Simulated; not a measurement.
# CaF6PdCu, PBE +U: a self-consistent calculation at fixed positions

Program: an electronic-structure code (development build), plane waves with its own PAW datasets. The cell is a crystal's, with a point defect. It was generated, and needn't be a real material.

## Input

Lengths are in Å, energies in eV and positions fractional. Keys for the starting density, mixing and convergence are left out.

```yaml
crystal:
  lattice:
    - [2.835159, 4.742761, 0.001326]
    - [-2.819966, 4.73399, 0.012782]
    - [-2.835766, 1.582702, 5.195664]
  atoms:
    - { symbol: Ca, position: [0.501349, 0.006076, 0.495221] }
    - { symbol: F, position: [0.248866, 0.839008, 0.788967] }
    - { symbol: F, position: [0.89605, 0.479586, 0.790771] }
    - { symbol: F, position: [0.630353, 0.115305, 0.792797] }
    - { symbol: F, position: [0.746339, 0.168286, 0.211544] }
    - { symbol: F, position: [0.070433, 0.550602, 0.206343] }
    - { symbol: F, position: [0.358857, 0.896235, 0.201159] }
    - { symbol: Pd, position: [0.033442, 0.970653, 0.019743] }
    - { symbol: Cu, position: [0.736883, 0.507554, 0.186654] }
kpoints:
  mp_grid: { grid: [4, 5, 4], shift: [0.0, 0.0, 0.5] }
magnetization:
  spin_polarized: true
scf:
  occupations: { method: fermi_dirac, width: 0.0668 }
hamiltonian:
  pseudopotentials: { kind: paw }
  xc: pbe
  hubbard:
    projectors: all-electron-ortho-atomic
    sites:
      - { species: Cu, l: d, u_eff: 2.16 }
      - { species: Pd, l: d, u_eff: 3.82 }
total_charge: -1
basis:
  ecutwfc: 420
```

## Result

- Free energy: -20259.0466 eV per cell, -2251.0052 eV per atom (its zero depends on the PAW datasets)
- Energy extrapolated to zero smearing: -20259.0466 eV per cell
- Valence electrons: 90
- k-points at the start of the run: 40
- Spin: collinear
- Total spin moment of the cell: about 2.0 μB

Electrons near each atom are the smooth valence density's integral over a sphere (radii in Å: Ca 1.40, F 0.96, Pd 1.40, Cu 1.40). The spheres may overlap, only waves up to 11 Å⁻¹ are summed, and the values aren't ionic charges. The spin moments are the program's own, from other spheres that don't overlap.

| Atom | Electrons | Spin moment, μB |
|---|---|---|
| Ca 1 | 8.44 | 0.01 |
| F 2 | 6.71 | 0.09 |
| F 3 | 6.70 | 0.06 |
| F 4 | 6.69 | 0.06 |
| F 5 | 6.79 | 0.05 |
| F 6 | 6.78 | 0.07 |
| F 7 | 6.80 | 0.08 |
| Pd 8 | 17.64 | 1.20 |
| Cu 9 | 18.87 | 0.02 |

Long-wave Fourier components of the smooth valence density, as its integral over the cell times exp(-iG·r), in electrons:

| h k l | d, Å | Re | Im |
|---|---|---|---|
| 0 0 1 | 5.188 | 24.3 | -17.5 |
| 1 0 0 | 4.639 | 7.88 | 14.6 |
| 0 1 1 | 4.636 | 2.43 | 16.7 |
| 1 1 0 | 4.529 | 9.16 | -16.8 |
| 1 0 -1 | 4.128 | 8.85 | 4.33 |
| 0 1 0 | 4.106 | 8.12 | 3.66 |
| 1 1 1 | 4.052 | 8.50 | -9.13 |
| 0 1 2 | 3.042 | 25.8 | 8.76 |
| 1 0 1 | 3.035 | 27.2 | 2.30 |
| 1 1 -1 | 3.002 | 28.4 | -4.63 |
| 1 -1 -1 | 2.828 | 15.2 | -8.17 |
| 2 1 0 | 2.761 | 14.0 | -1.77 |
| 1 2 1 | 2.754 | 13.5 | 6.18 |
| 1 0 -2 | 2.624 | -3.34 | -10.1 |

This state isn't known to be the ground state.
